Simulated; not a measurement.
# Mn2Co4O8, PBE +U: a self-consistent calculation at fixed positions

Program: an electronic-structure code (development build), plane waves with its own PAW datasets. The cell is a known structure type with other elements put in, at an estimated volume. It was generated, and needn't be a real material.

## Input

Lengths are in Å, energies in eV and positions fractional. Keys for the starting density, mixing and convergence are left out.

```yaml
crystal:
  lattice:
    - [0.0, 4.1680075, 4.1680075]
    - [4.1680075, 0.0, 4.1680075]
    - [4.1680075, 4.1680075, 0.0]
  atoms:
    - { symbol: Mn, position: [0.125, 0.125, 0.125] }
    - { symbol: Mn, position: [0.875, 0.875, 0.875] }
    - { symbol: Co, position: [0.5, 0.5, 0.5] }
    - { symbol: Co, position: [0.0, 0.5, 0.5] }
    - { symbol: Co, position: [0.5, 0.5, 0.0] }
    - { symbol: Co, position: [0.5, 0.0, 0.5] }
    - { symbol: O, position: [0.2669, 0.2669, 0.2669] }
    - { symbol: O, position: [0.3007, 0.7331, 0.7331] }
    - { symbol: O, position: [0.2669, 0.2669, 0.6993] }
    - { symbol: O, position: [0.7331, 0.3007, 0.7331] }
    - { symbol: O, position: [0.6993, 0.2669, 0.2669] }
    - { symbol: O, position: [0.7331, 0.7331, 0.7331] }
    - { symbol: O, position: [0.2669, 0.6993, 0.2669] }
    - { symbol: O, position: [0.7331, 0.7331, 0.3007] }
kpoints:
  mp_grid: { grid: [4, 4, 4], shift: [0.0, 0.0, 0.0] }
magnetization:
  spin_polarized: true
scf:
  occupations: { method: fermi_dirac, width: 0.1486 }
hamiltonian:
  pseudopotentials: { kind: paw }
  xc: pbe
  hubbard:
    projectors: atomic
    sites:
      - { species: Co, l: d, u_eff: 3.62 }
      - { species: Mn, l: d, u_eff: 5.1 }
basis:
  ecutwfc: 420
```

## Result

- Free energy: -32828.0150 eV per cell, -2344.8582 eV per atom (its zero depends on the PAW datasets)
- Energy extrapolated to zero smearing: -32828.0119 eV per cell
- Valence electrons: 146
- k-points at the start of the run: 36 (the crystal's symmetry wasn't imposed)
- Spin: collinear
- Total spin moment of the cell: about 0.0 μB

Electrons near each atom are the smooth valence density's integral over a sphere (radii in Å: Mn 1.40, Co 1.39, O 0.95). The spheres may overlap, only waves up to 11 Å⁻¹ are summed, and the values aren't ionic charges. The spin moments are the program's own, from other spheres that don't overlap.

| Atom | Electrons | Spin moment, μB |
|---|---|---|
| Mn 1 | 14.19 | -4.04 |
| Mn 2 | 14.19 | 4.04 |
| Co 3 | 17.54 | 0.00 |
| Co 4 | 17.54 | 0.00 |
| Co 5 | 17.54 | 0.00 |
| Co 6 | 17.54 | 0.00 |
| O 7 | 5.70 | 0.02 |
| O 8 | 5.70 | -0.02 |
| O 9 | 5.70 | 0.02 |
| O 10 | 5.70 | -0.02 |
| O 11 | 5.70 | 0.02 |
| O 12 | 5.70 | -0.02 |
| O 13 | 5.70 | 0.02 |
| O 14 | 5.70 | -0.02 |

Long-wave Fourier components of the smooth valence density, as its integral over the cell times exp(-iG·r), in electrons:

| h k l | d, Å | Re | Im |
|---|---|---|---|
| 0 0 1 | 4.813 | -18.6 | 0.00 |
| 0 1 0 | 4.813 | -18.6 | 0.00 |
| 1 0 0 | 4.813 | -18.6 | 0.00 |
| 1 1 1 | 4.813 | 18.6 | 0.00 |
| 0 1 -1 | 2.947 | 21.9 | 0.00 |
| 1 0 -1 | 2.947 | 21.9 | 0.00 |
| 1 1 2 | 2.947 | -21.9 | 0.00 |
| 1 2 1 | 2.947 | -21.9 | 0.00 |
| 1 -1 0 | 2.947 | 21.9 | 0.00 |
| 2 1 1 | 2.947 | -21.9 | 0.00 |
| 0 1 2 | 2.513 | -34.0 | 0.00 |
| 0 2 1 | 2.513 | -34.0 | 0.00 |
| 1 0 2 | 2.513 | -34.0 | 0.00 |
| 1 1 -1 | 2.513 | 34.0 | 0.00 |

This state isn't known to be the ground state.
